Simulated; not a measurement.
# Pb4Be2O10, a composed functional: a self-consistent calculation at fixed positions

Program: an electronic-structure code (development build), plane waves with its own PAW datasets. The cell is a known structure type with other elements put in, then strained and with its atoms displaced. It was generated, and needn't be a real material.

## Input

Lengths are in Å, energies in eV and positions fractional. Keys for the starting density, mixing and convergence are left out.

```yaml
crystal:
  lattice:
    - [-0.159086, 5.618054, -0.059075]
    - [7.059221, -3.00527, -0.245465]
    - [3.285635, -0.018037, -6.61425]
  atoms:
    - { symbol: Pb, position: [0.471601, 0.960296, 0.775797] }
    - { symbol: Pb, position: [0.537705, 0.052335, 0.218445] }
    - { symbol: Pb, position: [0.857348, 0.711212, 0.614122] }
    - { symbol: Pb, position: [0.136958, 0.291884, 0.377498] }
    - { symbol: Be, position: [0.17678, 0.342607, 0.835672] }
    - { symbol: Be, position: [0.819722, 0.658235, 0.164461] }
    - { symbol: O, position: [0.102935, 0.186488, 0.110336] }
    - { symbol: O, position: [0.919547, 0.813409, 0.901356] }
    - { symbol: O, position: [0.298452, 0.595499, 0.797849] }
    - { symbol: O, position: [0.697373, 0.406582, 0.198963] }
    - { symbol: O, position: [0.384623, 0.29137, 0.736872] }
    - { symbol: O, position: [0.090852, 0.712765, 0.2614] }
    - { symbol: O, position: [0.605946, 0.702112, 0.266027] }
    - { symbol: O, position: [0.907049, 0.284232, 0.747386] }
    - { symbol: O, position: [0.753914, 0.006641, 0.50356] }
    - { symbol: O, position: [0.255168, 0.991332, 0.506991] }
kpoints:
  mp_grid: { grid: [4, 3, 3], shift: [0.0, 0.5, 0.5] }
magnetization:
  spin_polarized: false
scf:
  occupations: { method: fermi_dirac }
  lower_state_search: "off"
hamiltonian:
  pseudopotentials: { kind: paw }
  xc: { exchange: { pbe: 0.17, b88: 0.83 }, correlation: pbe }
basis:
  ecutwfc: 420
```

## Result

- Free energy: -53626.3125 eV per cell, -3351.6445 eV per atom (its zero depends on the PAW datasets)
- Energy extrapolated to zero smearing: -53625.9852 eV per cell
- Valence electrons: 120
- k-points at the start of the run: 19
- Spin: not polarised

Electrons near each atom are the smooth valence density's integral over a sphere (radii in Å: Pb 1.40, Be 1.31, O 0.95). The spheres may overlap, only waves up to 11 Å⁻¹ are summed, and the values aren't ionic charges.

| Atom | Electrons |
|---|---|
| Pb 1 | 11.75 |
| Pb 2 | 11.73 |
| Pb 3 | 11.75 |
| Pb 4 | 11.77 |
| Be 5 | 4.01 |
| Be 6 | 4.06 |
| O 7 | 5.42 |
| O 8 | 5.42 |
| O 9 | 5.46 |
| O 10 | 5.47 |
| O 11 | 5.43 |
| O 12 | 5.43 |
| O 13 | 5.43 |
| O 14 | 5.45 |
| O 15 | 5.60 |
| O 16 | 5.58 |

Long-wave Fourier components of the smooth valence density, as its integral over the cell times exp(-iG·r), in electrons:

| h k l | d, Å | Re | Im |
|---|---|---|---|
| 0 0 1 | 6.478 | -12.0 | -0.27 |
| 0 1 1 | 6.166 | -12.9 | 0.16 |
| 0 1 0 | 6.120 | 15.4 | -0.77 |
| 1 -1 0 | 5.221 | -0.94 | -0.44 |
| 1 0 0 | 4.987 | 0.22 | -0.03 |
| 1 -1 -1 | 4.484 | -5.97 | 0.06 |
| 1 0 1 | 4.446 | -3.61 | -0.73 |
| 1 -1 1 | 3.745 | -4.53 | -1.24 |
| 0 1 2 | 3.687 | 8.37 | 0.75 |
| 0 1 -1 | 3.658 | 4.00 | -1.74 |
| 1 -2 -1 | 3.643 | 0.70 | 0.22 |
| 1 0 -1 | 3.592 | -7.15 | -0.12 |
| 0 2 1 | 3.488 | -9.26 | 0.93 |
| 1 1 1 | 3.465 | 0.50 | 0.25 |

This state isn't known to be the ground state.
